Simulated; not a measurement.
# Ni4P4Al4, a composed functional +U: a self-consistent calculation at fixed positions

Program: an electronic-structure code (development build), plane waves with its own PAW datasets. The cell is a known structure type with other elements put in, at an estimated volume. It was generated, and needn't be a real material.

## Input

Lengths are in Å, energies in eV and positions fractional. Keys for the starting density, mixing and convergence are left out.

```yaml
crystal:
  lattice:
    - [5.31034, 0.0, 0.0]
    - [0.0, 5.31034, 0.0]
    - [0.0, 0.0, 5.31034]
  atoms:
    - { symbol: Ni, position: [0.0, 0.0, 0.0] }
    - { symbol: Ni, position: [0.5, 0.0, 0.5] }
    - { symbol: Ni, position: [0.5, 0.5, 0.0] }
    - { symbol: Ni, position: [0.0, 0.5, 0.5] }
    - { symbol: P, position: [0.6118, 0.6118, 0.6118] }
    - { symbol: P, position: [0.8882, 0.3882, 0.1118] }
    - { symbol: P, position: [0.1118, 0.8882, 0.3882] }
    - { symbol: P, position: [0.3882, 0.1118, 0.8882] }
    - { symbol: Al, position: [0.3882, 0.3882, 0.3882] }
    - { symbol: Al, position: [0.1118, 0.6118, 0.8882] }
    - { symbol: Al, position: [0.8882, 0.1118, 0.6118] }
    - { symbol: Al, position: [0.6118, 0.8882, 0.1118] }
kpoints:
  mp_grid: { grid: [4, 4, 4], shift: [0.0, 0.0, 0.0] }
magnetization:
  spin_polarized: false
scf:
  occupations: { method: gaussian, width: 0.0225 }
  lower_state_search: "off"
hamiltonian:
  pseudopotentials: { kind: paw }
  xc: { exchange: { rpbe: 0.57, b88: 0.43 }, correlation: lyp }
  hubbard:
    projectors: all-electron-ortho-atomic
    sites: [{ species: Ni, l: d, u_eff: 4.12 }]
basis:
  ecutwfc: 420
```

## Result

- Free energy: -28576.7747 eV per cell, -2381.3979 eV per atom (its zero depends on the PAW datasets)
- Energy extrapolated to zero smearing: -28576.7737 eV per cell
- Valence electrons: 104
- k-points at the start of the run: 11
- Spin: not polarised

Electrons near each atom are the smooth valence density's integral over a sphere (radii in Å: Ni 1.38, P 1.39, Al 1.40). The spheres may overlap, only waves up to 11 Å⁻¹ are summed, and the values aren't ionic charges.

| Atom | Electrons |
|---|---|
| Ni 1 | 18.65 |
| Ni 2 | 18.65 |
| Ni 3 | 18.65 |
| Ni 4 | 18.65 |
| P 5 | 5.04 |
| P 6 | 5.04 |
| P 7 | 5.04 |
| P 8 | 5.04 |
| Al 9 | 2.87 |
| Al 10 | 2.87 |
| Al 11 | 2.87 |
| Al 12 | 2.87 |

Eigenvalues of the Hubbard occupation matrices (for one spin):

- Ni 1 3d: 0.85 0.85 0.94 0.95 0.95
- Ni 2 3d: 0.85 0.85 0.94 0.95 0.95
- Ni 3 3d: 0.85 0.85 0.94 0.95 0.95
- Ni 4 3d: 0.85 0.85 0.94 0.95 0.95

Long-wave Fourier components of the smooth valence density, as its integral over the cell times exp(-iG·r), in electrons:

| h k l | d, Å | Re | Im |
|---|---|---|---|
| 0 1 1 | 3.755 | 0.00 | -3.06 |
| 0 1 -1 | 3.755 | 0.00 | -3.06 |
| 1 0 1 | 3.755 | 0.00 | -3.06 |
| 1 0 -1 | 3.755 | 0.00 | 3.06 |
| 1 1 0 | 3.755 | 0.00 | -3.06 |
| 1 -1 0 | 3.755 | 0.00 | -3.06 |
| 1 1 1 | 3.066 | 50.9 | -1.46 |
| 1 1 -1 | 3.066 | 50.9 | 1.46 |
| 1 -1 1 | 3.066 | 50.9 | 1.46 |
| 1 -1 -1 | 3.066 | 50.9 | -1.46 |
| 0 0 2 | 2.655 | 53.0 | 0.00 |
| 0 2 0 | 2.655 | 53.0 | 0.00 |
| 2 0 0 | 2.655 | 53.0 | 0.00 |
| 0 1 2 | 2.375 | 0.00 | 2.59 |

This state isn't known to be the ground state.
